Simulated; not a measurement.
# Os2P4, r2SCAN: a self-consistent calculation at fixed positions

Program: an electronic-structure code (development build), plane waves with its own PAW datasets. The cell is strained, with displaced atoms. It was generated, and needn't be a real material.

## Input

Lengths are in Å, energies in eV and positions fractional. Keys for the starting density, mixing and convergence are left out.

```yaml
crystal:
  lattice:
    - [5.078093, -0.027351, -0.005553]
    - [-0.031646, 5.899729, -0.050265]
    - [-0.003177, -0.024853, 2.908583]
  atoms:
    - { symbol: Os, position: [0.001089, 0.005763, 0.009703] }
    - { symbol: Os, position: [0.493114, 0.472256, 0.47336] }
    - { symbol: P, position: [0.132775, 0.376584, 0.017118] }
    - { symbol: P, position: [0.854452, 0.613628, 0.979994] }
    - { symbol: P, position: [0.669483, 0.155032, 0.466448] }
    - { symbol: P, position: [0.332029, 0.876433, 0.536567] }
kpoints:
  mp_grid: { grid: [4, 3, 6], shift: [0.0, 0.0, 0.0] }
magnetization:
  spin_polarized: false
scf:
  occupations: { method: fermi_dirac, width: 0.0412 }
  lower_state_search: "off"
hamiltonian:
  pseudopotentials: { kind: paw }
  xc: r2scan
basis:
  ecutwfc: 500
```

## Result

- Free energy: -25833.9879 eV per cell, -4305.6646 eV per atom (its zero depends on the PAW datasets)
- Energy extrapolated to zero smearing: -25833.9874 eV per cell
- Valence electrons: 52
- k-points at the start of the run: 38
- Spin: not polarised

Electrons near each atom are the smooth valence density's integral over a sphere (radii in Å: Os 1.40, P 1.39). The spheres may overlap, only waves up to 11 Å⁻¹ are summed, and the values aren't ionic charges.

| Atom | Electrons |
|---|---|
| Os 1 | 15.42 |
| Os 2 | 15.43 |
| P 3 | 5.41 |
| P 4 | 5.11 |
| P 5 | 5.41 |
| P 6 | 4.91 |

Long-wave Fourier components of the smooth valence density, as the integral over the cell of the density times exp(-iG·r), in electrons:

| h k l | d, Å | Re | Im |
|---|---|---|---|
| 0 1 0 | 5.899 | -0.48 | -3.54 |
| 1 0 0 | 5.078 | 1.02 | -0.48 |
| 1 -1 0 | 3.869 | 17.5 | -1.66 |
| 1 1 0 | 3.828 | 18.7 | 1.39 |
| 0 2 0 | 2.949 | 16.9 | 2.57 |
| 0 0 1 | 2.908 | 0.18 | -2.01 |
| 0 1 -1 | 2.626 | 12.9 | 0.30 |
| 0 1 1 | 2.591 | 11.1 | 1.98 |
| 1 -2 0 | 2.562 | -2.85 | 2.53 |
| 2 0 0 | 2.539 | 13.3 | 0.45 |
| 1 2 0 | 2.539 | 4.30 | -3.73 |
| 1 0 -1 | 2.526 | 17.3 | -0.51 |
| 1 0 1 | 2.521 | 17.6 | 1.09 |
| 2 -1 0 | 2.341 | 1.88 | 0.90 |

This state isn't known to be the ground state.
